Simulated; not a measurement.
# La2Bi2O2P2, LDA: a self-consistent calculation at fixed positions

Program: an electronic-structure code (development build), plane waves with its own PAW datasets. The cell is a known structure type with other elements put in, at an estimated volume. It was generated, and needn't be a real material.

## Input

Lengths are in Å, energies in eV and positions fractional. Keys for the starting density, mixing and convergence are left out.

```yaml
crystal:
  lattice:
    - [4.497404, 0.0, 0.0]
    - [0.0, 4.497404, 0.0]
    - [0.0, 0.0, 9.003478]
  atoms:
    - { symbol: La, position: [0.25, 0.25, 0.1531] }
    - { symbol: La, position: [0.75, 0.75, 0.8469] }
    - { symbol: Bi, position: [0.75, 0.25, 0.5] }
    - { symbol: Bi, position: [0.25, 0.75, 0.5] }
    - { symbol: O, position: [0.75, 0.25, 0.0] }
    - { symbol: O, position: [0.25, 0.75, 0.0] }
    - { symbol: P, position: [0.25, 0.25, 0.626] }
    - { symbol: P, position: [0.75, 0.75, 0.374] }
kpoints:
  mp_grid: { grid: [4, 4, 2], shift: [0.0, 0.0, 0.0] }
magnetization:
  spin_polarized: false
scf:
  occupations: { method: fermi_dirac }
  lower_state_search: "off"
hamiltonian:
  pseudopotentials: { kind: paw }
  xc: lda
basis:
  ecutwfc: 420
```

## Result

- Free energy: -38887.8802 eV per cell, -4860.9850 eV per atom (its zero depends on the PAW datasets)
- Energy extrapolated to zero smearing: -38887.8078 eV per cell
- Valence electrons: 74
- k-points at the start of the run: 12
- Spin: not polarised

Electrons near each atom are the smooth valence density's integral over a sphere (radii in Å: La 1.40, Bi 1.40, O 0.95, P 1.39). The spheres may overlap, only waves up to 11 Å⁻¹ are summed, and the values aren't ionic charges.

| Atom | Electrons |
|---|---|
| La 1 | 8.04 |
| La 2 | 8.04 |
| Bi 3 | 13.28 |
| Bi 4 | 13.28 |
| O 5 | 5.50 |
| O 6 | 5.50 |
| P 7 | 4.83 |
| P 8 | 4.83 |

Long-wave Fourier components of the smooth valence density, as its integral over the cell times exp(-iG·r), in electrons:

| h k l | d, Å | Re | Im |
|---|---|---|---|
| 0 0 1 | 9.004 | -11.1 | 0.00 |
| 0 0 2 | 4.502 | 28.2 | 0.00 |
| 0 1 1 | 4.023 | -5.53 | 0.00 |
| 0 1 -1 | 4.023 | 5.53 | 0.00 |
| 1 0 1 | 4.023 | -5.53 | 0.00 |
| 1 0 -1 | 4.023 | 5.53 | 0.00 |
| 0 1 2 | 3.182 | -12.3 | 0.00 |
| 0 1 -2 | 3.182 | 12.3 | 0.00 |
| 1 0 2 | 3.182 | -12.3 | 0.00 |
| 1 0 -2 | 3.182 | 12.3 | 0.00 |
| 1 1 0 | 3.180 | 13.4 | 0.00 |
| 1 -1 0 | 3.180 | -13.4 | 0.00 |
| 0 0 3 | 3.001 | -11.9 | 0.00 |
| 1 1 1 | 2.999 | -8.78 | 0.00 |

This state isn't known to be the ground state.
